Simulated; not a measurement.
# Pt2Rh2, PBEsol: a self-consistent calculation at fixed positions

Program: an electronic-structure code (development build), plane waves with its own PAW datasets. The cell is a known structure type with other elements put in, at an estimated volume. It was generated, and needn't be a real material.

## Input

Lengths are in Å, energies in eV and positions fractional. Keys for the starting density, mixing and convergence are left out.

```yaml
crystal:
  lattice:
    - [3.14541186, 0.0, 0.0]
    - [1.57270543, -4.65779465, 0.0]
    - [0.0, 0.0, -3.94684499]
  atoms:
    - { symbol: Pt, position: [0.135, 0.73, 0.75] }
    - { symbol: Pt, position: [0.865, 0.27, 0.25] }
    - { symbol: Rh, position: [0.435, 0.13, 0.75], spin: 1, spin_axis: [0.25549, -0.2204, 0.94135] }
    - { symbol: Rh, position: [0.565, 0.87, 0.25], spin: 1, spin_axis: [0.86251, -0.33726, 0.37728] }
kpoints:
  mp_grid: { grid: [6, 4, 5], shift: [0.5, 0.0, 0.5] }
magnetization:
  noncollinear: true
  spin_orbit: false
scf:
  occupations: { method: fermi_dirac, width: 0.0169 }
hamiltonian:
  pseudopotentials: { kind: paw }
  xc: pbesol
basis:
  ecutwfc: 420
```

## Result

- Free energy: -37442.0815 eV per cell, -9360.5204 eV per atom (its zero depends on the PAW datasets)
- Energy extrapolated to zero smearing: -37442.0778 eV per cell
- Valence electrons: 70
- k-points at the start of the run: 36
- Spin: spinor wavefunctions, with every site's spin moment under 0.01 μB

Electrons near each atom are the smooth valence density's integral over a sphere (radii in Å: Pt 1.40, Rh 1.40). The spheres may overlap, only waves up to 11 Å⁻¹ are summed, and the values aren't ionic charges.

| Atom | Electrons |
|---|---|
| Pt 1 | 17.24 |
| Pt 2 | 17.24 |
| Rh 3 | 17.01 |
| Rh 4 | 17.01 |

Long-wave Fourier components of the smooth valence density, as its integral over the cell times exp(-iG·r), in electrons:

| h k l | d, Å | Re | Im |
|---|---|---|---|
| 0 1 0 | 4.658 | 15.3 | 0.00 |
| 0 1 1 | 3.011 | -5.97 | 0.00 |
| 0 1 -1 | 3.011 | 5.97 | 0.00 |
| 1 0 0 | 2.980 | -5.19 | 0.00 |
| 1 1 0 | 2.980 | -5.18 | 0.00 |
| 1 0 1 | 2.378 | 19.1 | 0.00 |
| 1 0 -1 | 2.378 | -19.1 | 0.00 |
| 1 1 1 | 2.378 | -19.1 | 0.00 |
| 1 1 -1 | 2.378 | 19.1 | 0.00 |
| 0 2 0 | 2.329 | -16.6 | 0.00 |
| 1 2 0 | 2.210 | -17.6 | 0.00 |
| 1 -1 0 | 2.210 | -17.6 | 0.00 |
| 0 2 1 | 2.006 | 16.4 | 0.00 |
| 0 2 -1 | 2.006 | -16.4 | 0.00 |

This state isn't known to be the ground state.
